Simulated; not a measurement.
# Br4Ce2In2, r2SCAN: a self-consistent calculation at fixed positions

Program: an electronic-structure code (development build), plane waves with its own PAW datasets. The cell is a known structure type with other elements put in, then strained and with its atoms displaced. It was generated, and needn't be a real material.

## Input

Lengths are in Å, energies in eV and positions fractional. Keys for the starting density, mixing and convergence are left out.

```yaml
crystal:
  lattice:
    - [2.716011, 4.551894, -0.059095]
    - [-2.660393, 4.519784, 0.097699]
    - [-0.31166, 0.044301, 9.835548]
  atoms:
    - { symbol: Br, position: [0.299432, 0.29355, 0.584227] }
    - { symbol: Br, position: [0.711844, 0.623416, 0.069744] }
    - { symbol: Br, position: [0.301843, 0.38346, 0.932057] }
    - { symbol: Br, position: [0.62008, 0.743297, 0.43767] }
    - { symbol: Ce, position: [0.299605, 0.32963, 0.231332] }
    - { symbol: Ce, position: [0.666055, 0.643795, 0.733847] }
    - { symbol: In, position: [0.004196, 0.019368, 0.992508] }
    - { symbol: In, position: [0.02423, 0.028802, 0.502018] }
kpoints:
  mp_grid: { grid: [4, 4, 2], shift: [0.0, 0.0, 0.0] }
magnetization:
  spin_polarized: false
scf:
  occupations: { method: fermi_dirac }
  lower_state_search: standard
hamiltonian:
  pseudopotentials: { kind: paw }
  xc: r2scan
basis:
  ecutwfc: 500
```

## Result

- Free energy: -35580.2004 eV per cell, -4447.5251 eV per atom (its zero depends on the PAW datasets)
- Energy extrapolated to zero smearing: -35579.8765 eV per cell
- Valence electrons: 78
- k-points at the start of the run: 20
- Spin: not polarised

Electrons near each atom are the smooth valence density's integral over a sphere (radii in Å: Br 1.40, Ce 1.40, In 1.40). The spheres may overlap, only waves up to 11 Å⁻¹ are summed, and the values aren't ionic charges.

| Atom | Electrons |
|---|---|
| Br 1 | 6.20 |
| Br 2 | 6.17 |
| Br 3 | 6.18 |
| Br 4 | 6.19 |
| Ce 5 | 9.22 |
| Ce 6 | 9.22 |
| In 7 | 11.38 |
| In 8 | 11.45 |

Long-wave Fourier components of the smooth valence density, as its integral over the cell times exp(-iG·r), in electrons:

| h k l | d, Å | Re | Im |
|---|---|---|---|
| 0 0 1 | 9.822 | 0.33 | 1.48 |
| 0 0 2 | 4.911 | 17.6 | -3.72 |
| 1 0 0 | 4.646 | 6.43 | -3.61 |
| 0 1 0 | 4.595 | 3.23 | -3.42 |
| 1 1 0 | 4.535 | 0.21 | -7.02 |
| 1 0 -1 | 4.279 | 7.92 | 1.09 |
| 0 1 1 | 4.256 | -9.70 | -2.06 |
| 1 1 1 | 4.132 | 7.76 | 6.41 |
| 1 0 1 | 4.124 | -3.41 | 0.23 |
| 1 1 -1 | 4.103 | -3.12 | 1.93 |
| 0 1 -1 | 4.074 | 0.30 | -0.07 |
| 1 0 -2 | 3.459 | 17.2 | -1.43 |
| 0 1 2 | 3.455 | 16.7 | 1.51 |
| 1 1 2 | 3.348 | 15.1 | -0.33 |

This state isn't known to be the ground state.
